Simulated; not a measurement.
# Na2Re2As2, PBE0: a self-consistent calculation at fixed positions

Program: an electronic-structure code (development build), plane waves with its own PAW datasets. The cell is a known structure type with other elements put in, then strained and with its atoms displaced. It was generated, and needn't be a real material.

## Input

Lengths are in Å, energies in eV and positions fractional. Keys for the starting density, mixing and convergence are left out.

```yaml
crystal:
  lattice:
    - [4.027135, 0.043482, -0.06082]
    - [-1.975911, 3.474211, 0.071395]
    - [-0.142464, 0.110856, 9.438522]
  atoms:
    - { symbol: Na, position: [0.999017, 0.990567, 0.000849] }
    - { symbol: Na, position: [0.022049, 0.021015, 0.491526] }
    - { symbol: Re, position: [0.332601, 0.672441, 0.753166], spin: 2.0 }
    - { symbol: Re, position: [0.680647, 0.342027, 0.241729], spin: 2.0 }
    - { symbol: As, position: [0.338412, 0.648047, 0.253514] }
    - { symbol: As, position: [0.681199, 0.344954, 0.749743] }
kpoints:
  mp_grid: { grid: [5, 5, 2], shift: [0, 0, 0] }
magnetization:
  spin_polarized: true
scf:
  occupations: { method: fermi_dirac, width: 0.0112 }
hamiltonian:
  pseudopotentials: { kind: paw }
  xc: pbe0
basis:
  ecutwfc: 420
```

## Result

- Free energy: -34416.6667 eV per cell, -5736.1111 eV per atom (its zero depends on the PAW datasets)
- Energy extrapolated to zero smearing: -34416.6667 eV per cell
- Valence electrons: 78
- k-points at the start of the run: 26
- Spin: collinear
- Total spin moment of the cell: about 1.5 μB

Electrons near each atom are the smooth valence density's integral over a sphere (radii in Å: Na 1.40, Re 1.40, As 1.40). The spheres may overlap, only waves up to 11 Å⁻¹ are summed, and the values aren't ionic charges. The spin moments are the program's own, from other spheres that don't overlap.

| Atom | Electrons | Spin moment, μB |
|---|---|---|
| Na 1 | 8.29 | 0.01 |
| Na 2 | 8.26 | 0.01 |
| Re 3 | 13.83 | 0.28 |
| Re 4 | 13.86 | 0.56 |
| As 5 | 14.72 | -0.03 |
| As 6 | 14.70 | -0.01 |

Long-wave Fourier components of the smooth valence density, as its integral over the cell times exp(-iG·r), in electrons:

| h k l | d, Å | Re | Im |
|---|---|---|---|
| 0 0 1 | 9.433 | 0.68 | -0.46 |
| 0 0 2 | 4.717 | -32.8 | 0.51 |
| 1 0 0 | 3.522 | -5.17 | -0.01 |
| 0 1 0 | 3.495 | -8.43 | -0.23 |
| 1 -1 0 | 3.455 | -5.64 | 0.43 |
| 1 0 -1 | 3.315 | 2.60 | 1.38 |
| 0 1 1 | 3.303 | 1.60 | 1.56 |
| 1 -1 -1 | 3.285 | -3.90 | 1.39 |
| 1 0 1 | 3.284 | -2.80 | 1.49 |
| 0 1 -1 | 3.252 | -1.92 | 0.29 |
| 1 -1 1 | 3.205 | 3.50 | -2.85 |
| 0 0 3 | 3.144 | -0.99 | -1.04 |
| 1 0 -2 | 2.842 | 27.7 | -2.36 |
| 0 1 2 | 2.841 | 30.8 | 0.12 |

This state isn't known to be the ground state.
